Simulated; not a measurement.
# ReN4H12, PBE: a self-consistent calculation at fixed positions

Program: an electronic-structure code (development build), plane waves with its own PAW datasets. The system is an isolated atom, molecule or cluster in a periodic box.

## Input

Lengths are in Å, energies in eV and positions fractional. Keys for the starting density, mixing and convergence are left out.

```yaml
crystal:
  lattice:
    - [12.086007, 0.0, 0.0]
    - [0.0, 11.99111, 0.0]
    - [0.0, 0.0, 12.030536]
  atoms:
    - { symbol: Re, position: [0.481423541, 0.522038158, 0.467193415] }
    - { symbol: "N", position: [0.355963566, 0.632466895, 0.397670855] }
    - { symbol: H, position: [0.387841058, 0.691674629, 0.360980574] }
    - { symbol: H, position: [0.312539588, 0.588248198, 0.346859162] }
    - { symbol: H, position: [0.305904462, 0.662247022, 0.457931919] }
    - { symbol: "N", position: [0.466239249, 0.353548713, 0.390382677] }
    - { symbol: H, position: [0.467555795, 0.364490987, 0.307314941] }
    - { symbol: H, position: [0.518050622, 0.308325371, 0.422928125] }
    - { symbol: H, position: [0.392992307, 0.317159217, 0.409645089] }
    - { symbol: "N", position: [0.462320335, 0.52212481, 0.646825205] }
    - { symbol: H, position: [0.471643672, 0.594212454, 0.686155889] }
    - { symbol: H, position: [0.389699492, 0.47925298, 0.669384798] }
    - { symbol: H, position: [0.522769613, 0.469135975, 0.692685059] }
    - { symbol: "N", position: [0.652995455, 0.591933806, 0.432007895] }
    - { symbol: H, position: [0.642462049, 0.661822558, 0.384021467] }
    - { symbol: H, position: [0.694095538, 0.607575585, 0.488613329] }
    - { symbol: H, position: [0.690847284, 0.539503182, 0.386948708] }
kpoints:
  mp_grid: { grid: [1, 1, 1], shift: [0.0, 0.0, 0.0] }
magnetization:
  spin_polarized: false
scf:
  occupations: { method: fermi_dirac, width: 0.0897 }
  lower_state_search: "off"
hamiltonian:
  pseudopotentials: { kind: paw }
  xc: pbe
basis:
  ecutwfc: 420
```

## Result

- Free energy: -12588.4610 eV per cell, -740.4977 eV per atom (its zero depends on the PAW datasets)
- Energy extrapolated to zero smearing: -12588.2657 eV per cell
- Valence electrons: 47
- k-points at the start of the run: 1
- Spin: not polarised

Electrons near each atom are the smooth valence density's integral over a sphere (radii in Å: Re 1.40, N 1.02, H 0.66). The spheres may overlap, only waves up to 11 Å⁻¹ are summed, and the values aren't ionic charges.

| Atom | Electrons |
|---|---|
| Re 1 | 13.54 |
| N 2 | 5.66 |
| H 3 | 1.16 |
| H 4 | 1.06 |
| H 5 | 0.97 |
| N 6 | 5.60 |
| H 7 | 0.97 |
| H 8 | 1.17 |
| H 9 | 0.96 |
| N 10 | 5.39 |
| H 11 | 1.01 |
| H 12 | 0.89 |
| H 13 | 0.80 |
| N 14 | 5.70 |
| H 15 | 0.94 |
| H 16 | 1.31 |
| H 17 | 1.10 |

Long-wave Fourier components of the smooth valence density, as its integral over the cell times exp(-iG·r), in electrons:

| h k l | d, Å | Re | Im |
|---|---|---|---|
| 1 0 0 | 12.086 | -37.6 | -4.88 |
| 0 0 1 | 12.030 | -36.7 | -9.38 |
| 0 1 0 | 11.991 | -37.3 | 6.60 |
| 1 0 1 | 8.526 | 28.5 | 8.79 |
| 1 0 -1 | 8.526 | 30.2 | -2.95 |
| 1 1 0 | 8.512 | 30.5 | 0.53 |
| 1 -1 0 | 8.512 | 30.4 | 5.47 |
| 0 1 1 | 8.493 | 30.4 | -0.72 |
| 0 1 -1 | 8.493 | 28.5 | -10.8 |
| 1 1 1 | 6.949 | -23.0 | -2.09 |
| 1 1 -1 | 6.949 | -24.5 | 3.59 |
| 1 -1 1 | 6.949 | -25.5 | -6.51 |
| 1 -1 -1 | 6.949 | -23.0 | -1.52 |
| 2 0 0 | 6.043 | 19.1 | 8.90 |

This state isn't known to be the ground state.
